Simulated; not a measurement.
# Te2Cu, r2SCAN with spin-orbit coupling: a self-consistent calculation at fixed positions

Program: an electronic-structure code (development build), plane waves with its own PAW datasets. The cell is a crystal's, with a point defect. It was generated, and needn't be a real material.

## Input

Lengths are in Å, energies in eV and positions fractional. Keys for the starting density, mixing and convergence are left out.

```yaml
crystal:
  lattice:
    - [3.066433, 0.005399, 0.07388]
    - [0.007008, 4.059293, 0.059123]
    - [0.162797, 0.100363, 6.875128]
  atoms:
    - { symbol: Te, position: [0.537073, 0.481212, 0.780888] }
    - { symbol: Cu, position: [0.544386, 0.043836, 0.517403] }
    - { symbol: Te, position: [0.074173, 0.041665, 0.203539] }
kpoints:
  mp_grid: { grid: [6, 5, 3], shift: [0.0, 0.5, 0.5] }
magnetization:
  noncollinear: true
  spin_orbit: true
scf:
  occupations: { method: fermi_dirac, width: 0.0739 }
hamiltonian:
  pseudopotentials: { kind: paw_fr }
  xc: r2scan
basis:
  ecutwfc: 500
```

## Result

- Free energy: -20595.9559 eV per cell, -6865.3186 eV per atom (its zero depends on the PAW datasets)
- Energy extrapolated to zero smearing: -20595.9370 eV per cell
- Valence electrons: 51
- k-points at the start of the run: 46
- Spin: spinor wavefunctions, with every site's spin moment under 0.01 μB

Electrons near each atom are the smooth valence density's integral over a sphere (radii in Å: Te 1.40, Cu 1.40). The spheres may overlap, only waves up to 11 Å⁻¹ are summed, and the values aren't ionic charges.

| Atom | Electrons |
|---|---|
| Te 1 | 14.00 |
| Cu 2 | 18.37 |
| Te 3 | 14.03 |

Long-wave Fourier components of the smooth valence density, as the integral over the cell of the density times exp(-iG·r), in electrons:

| h k l | d, Å | Re | Im |
|---|---|---|---|
| 0 0 1 | 6.867 | -11.0 | 2.26 |
| 0 1 0 | 4.058 | 15.2 | -8.76 |
| 0 1 1 | 3.539 | -14.9 | -15.3 |
| 0 1 -1 | 3.450 | -12.9 | 21.3 |
| 0 0 2 | 3.433 | -3.22 | -5.13 |
| 1 0 0 | 3.064 | -14.9 | 1.94 |
| 1 0 1 | 2.849 | 7.87 | -22.4 |
| 1 0 -1 | 2.750 | 20.1 | 12.6 |
| 0 1 2 | 2.659 | 12.2 | -11.3 |
| 0 1 -2 | 2.584 | 15.2 | 9.15 |
| 1 1 0 | 2.448 | 2.26 | 0.92 |
| 1 -1 0 | 2.442 | 1.63 | -4.17 |
| 1 1 1 | 2.348 | 9.19 | -7.54 |
| 1 0 2 | 2.342 | -12.5 | 0.97 |

This state isn't known to be the ground state.
